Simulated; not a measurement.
# YSbIr, a composed functional: a self-consistent calculation at fixed positions

Program: an electronic-structure code (development build), plane waves with its own PAW datasets. The cell is a known structure type with other elements put in, then strained and with its atoms displaced. It was generated, and needn't be a real material.

## Input

Lengths are in Å, energies in eV and positions fractional. Keys for the starting density, mixing and convergence are left out.

```yaml
crystal:
  lattice:
    - [0.088139, 3.30609, 3.259448]
    - [3.45217, 0.14198, 3.205607]
    - [3.515084, 3.315163, 0.079067]
  atoms:
    - { symbol: "Y", position: [0.486342, 0.508739, 0.507695] }
    - { symbol: Sb, position: [0.004938, 0.013691, 0.978724] }
    - { symbol: Ir, position: [0.251516, 0.267986, 0.250079], spin: 1.0 }
kpoints:
  mp_grid: { grid: [3, 3, 3], shift: [0, 0, 0] }
magnetization:
  spin_polarized: true
scf:
  occupations: { method: fermi_dirac }
hamiltonian:
  pseudopotentials: { kind: paw }
  xc: { exchange: pbesol, correlation: pbesol, exx: { coeff: 0.207 } }
basis:
  ecutwfc: 420
```

## Result

The hybrid ran on the mesh above. Its free energy and density were then corrected to a 5×5×5 mesh, by adding the change that a PBEsol run showed between the two meshes.

- Free energy: -22070.3729 eV per cell, -7356.7910 eV per atom (its zero depends on the PAW datasets)
- Valence electrons: 43
- k-points at the start of the run: 14
- Spin: collinear
- Total spin moment of the cell: about 0.0 μB

Electrons near each atom are the smooth valence density's integral over a sphere (radii in Å: Y 1.40, Sb 1.40, Ir 1.40). The spheres may overlap, only waves up to 11 Å⁻¹ are summed, and the values aren't ionic charges. The spin moments are the program's own, from other spheres that don't overlap.

| Atom | Electrons | Spin moment, μB |
|---|---|---|
| Y 1 | 8.97 | -0.01 |
| Sb 2 | 13.16 | -0.01 |
| Ir 3 | 16.10 | -0.01 |

Long-wave Fourier components of the smooth valence density, as its integral over the cell times exp(-iG·r), in electrons:

| h k l | d, Å | Re | Im |
|---|---|---|---|
| 1 1 1 | 3.913 | 5.42 | 12.6 |
| 0 0 1 | 3.784 | 3.78 | -10.4 |
| 1 0 0 | 3.782 | 3.76 | -13.0 |
| 0 1 0 | 3.693 | 2.47 | -12.4 |
| 0 1 1 | 3.437 | 4.59 | 1.11 |
| 1 0 1 | 3.235 | 4.29 | 1.28 |
| 1 1 0 | 3.191 | 4.30 | 0.37 |
| 1 1 2 | 2.410 | 18.6 | -0.11 |
| 1 2 1 | 2.346 | 17.9 | -2.47 |
| 1 0 -1 | 2.331 | 17.8 | -0.71 |
| 2 1 1 | 2.320 | 17.8 | -0.79 |
| 1 -1 0 | 2.304 | 17.6 | 1.63 |
| 0 1 -1 | 2.227 | 16.6 | -2.22 |
| 1 2 2 | 2.085 | 1.66 | -5.09 |

This state isn't known to be the ground state.
